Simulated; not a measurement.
# La2O2I2, PBE: a self-consistent calculation at fixed positions

Program: an electronic-structure code (development build), plane waves with its own PAW datasets. The cell is strained, with displaced atoms. It was generated, and needn't be a real material.

## Input

Lengths are in Å, energies in eV and positions fractional. Keys for the starting density, mixing and convergence are left out.

```yaml
crystal:
  lattice:
    - [4.165527, -0.006458, 0.011053]
    - [-0.006458, 4.134883, -0.002345]
    - [0.024341, -0.005164, 9.12584]
  atoms:
    - { symbol: La, position: [0.026968, 0.490347, 0.130649] }
    - { symbol: La, position: [0.522924, 0.961817, 0.867478] }
    - { symbol: O, position: [0.026898, 0.029764, 0.006077] }
    - { symbol: O, position: [0.520245, 0.509244, 0.003229] }
    - { symbol: I, position: [0.00641, 0.525743, 0.661243] }
    - { symbol: I, position: [0.510596, 0.958606, 0.341238] }
kpoints:
  mp_grid: { grid: [4, 4, 2], shift: [0.5, 0.5, 0.5] }
magnetization:
  spin_polarized: false
scf:
  occupations: { method: fermi_dirac }
  lower_state_search: "off"
hamiltonian:
  pseudopotentials: { kind: paw }
  xc: pbe
basis:
  ecutwfc: 420
```

## Result

- Free energy: -28672.3771 eV per cell, -4778.7295 eV per atom (its zero depends on the PAW datasets)
- Energy extrapolated to zero smearing: -28672.3771 eV per cell
- Valence electrons: 68
- k-points at the start of the run: 16
- Spin: not polarised

Electrons near each atom are the smooth valence density's integral over a sphere (radii in Å: La 1.40, O 0.95, I 1.40). The spheres may overlap, only waves up to 11 Å⁻¹ are summed, and the values aren't ionic charges.

| Atom | Electrons |
|---|---|
| La 1 | 8.29 |
| La 2 | 8.24 |
| O 3 | 5.70 |
| O 4 | 5.71 |
| I 5 | 15.14 |
| I 6 | 15.14 |

Long-wave Fourier components of the smooth valence density, as the integral over the cell of the density times exp(-iG·r), in electrons:

| h k l | d, Å | Re | Im |
|---|---|---|---|
| 0 0 1 | 9.126 | 7.65 | -0.16 |
| 0 0 2 | 4.563 | -1.57 | -0.46 |
| 1 0 0 | 4.165 | -0.03 | -0.04 |
| 0 1 0 | 4.135 | -0.51 | 5.75 |
| 1 0 1 | 3.797 | -0.05 | 11.7 |
| 1 0 -1 | 3.782 | 0.39 | -12.7 |
| 0 1 -1 | 3.768 | 0.02 | 9.27 |
| 0 1 1 | 3.765 | -0.56 | -14.6 |
| 1 0 2 | 3.084 | -2.61 | -27.6 |
| 1 0 -2 | 3.068 | 2.10 | 26.8 |
| 0 1 -2 | 3.066 | 2.43 | -28.9 |
| 0 1 2 | 3.062 | -1.99 | 23.7 |
| 0 0 3 | 3.042 | 22.9 | -1.41 |
| 1 -1 0 | 2.939 | -17.6 | 4.10 |

This state isn't known to be the ground state.
